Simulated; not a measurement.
# IrLa2In8, a composed functional: a self-consistent calculation at fixed positions

Program: an electronic-structure code (development build), plane waves with its own PAW datasets. The cell matches entry 4000240 of the Crystallography Open Database, at 0.974 times its volume per atom.

## Input

Lengths are in Å, energies in eV and positions fractional. Keys for the starting density, mixing and convergence are left out.

```yaml
crystal:
  lattice:
    - [4.664396, 0.0, 0.0]
    - [0.0, 4.664396, 0.0]
    - [0.0, 0.0, 12.203154]
  atoms:
    - { symbol: Ir, position: [0.0, 0.0, 0.5] }
    - { symbol: La, position: [0.0, 0.0, 0.80526] }
    - { symbol: La, position: [0.0, 0.0, 0.19474] }
    - { symbol: In, position: [0.5, 0.0, 0.0] }
    - { symbol: In, position: [0.0, 0.5, 0.0] }
    - { symbol: In, position: [0.0, 0.5, 0.61836] }
    - { symbol: In, position: [0.5, 0.0, 0.61836] }
    - { symbol: In, position: [0.0, 0.5, 0.38164] }
    - { symbol: In, position: [0.5, 0.0, 0.38164] }
    - { symbol: In, position: [0.5, 0.5, 0.80366] }
    - { symbol: In, position: [0.5, 0.5, 0.19634] }
kpoints:
  mp_grid: { grid: [4, 4, 2], shift: [0.0, 0.0, 0.5] }
magnetization:
  spin_polarized: false
scf:
  occupations: { method: fermi_dirac }
  lower_state_search: "off"
hamiltonian:
  pseudopotentials: { kind: paw }
  xc: { exchange: r2scan, correlation: pbe }
basis:
  ecutwfc: 500
```

## Result

- Free energy: -69372.3440 eV per cell, -6306.5767 eV per atom (its zero depends on the PAW datasets)
- Energy extrapolated to zero smearing: -69372.2595 eV per cell
- Valence electrons: 143
- k-points at the start of the run: 6
- Spin: not polarised

Electrons near each atom are the smooth valence density's integral over a sphere (radii in Å: Ir 1.40, La 1.40, In 1.40). The spheres may overlap, only waves up to 11 Å⁻¹ are summed, and the values aren't ionic charges.

| Atom | Electrons |
|---|---|
| Ir 1 | 16.10 |
| La 2 | 8.30 |
| La 3 | 8.30 |
| In 4 | 11.46 |
| In 5 | 11.46 |
| In 6 | 11.55 |
| In 7 | 11.55 |
| In 8 | 11.55 |
| In 9 | 11.55 |
| In 10 | 11.48 |
| In 11 | 11.48 |

Long-wave Fourier components of the smooth valence density, as its integral over the cell times exp(-iG·r), in electrons:

| h k l | d, Å | Re | Im |
|---|---|---|---|
| 0 0 1 | 12.203 | -13.0 | 0.00 |
| 0 0 2 | 6.102 | 10.6 | 0.00 |
| 0 1 0 | 4.664 | 7.33 | 0.00 |
| 1 0 0 | 4.664 | 7.33 | 0.00 |
| 0 1 1 | 4.357 | -15.3 | 0.00 |
| 0 1 -1 | 4.357 | -15.3 | 0.00 |
| 1 0 1 | 4.357 | -15.3 | 0.00 |
| 1 0 -1 | 4.357 | -15.3 | 0.00 |
| 0 0 3 | 4.068 | 2.74 | 0.00 |
| 0 1 2 | 3.706 | 17.6 | 0.00 |
| 0 1 -2 | 3.706 | 17.6 | 0.00 |
| 1 0 2 | 3.706 | 17.6 | 0.00 |
| 1 0 -2 | 3.706 | 17.6 | 0.00 |
| 1 1 0 | 3.298 | -12.7 | 0.00 |

This state isn't known to be the ground state.
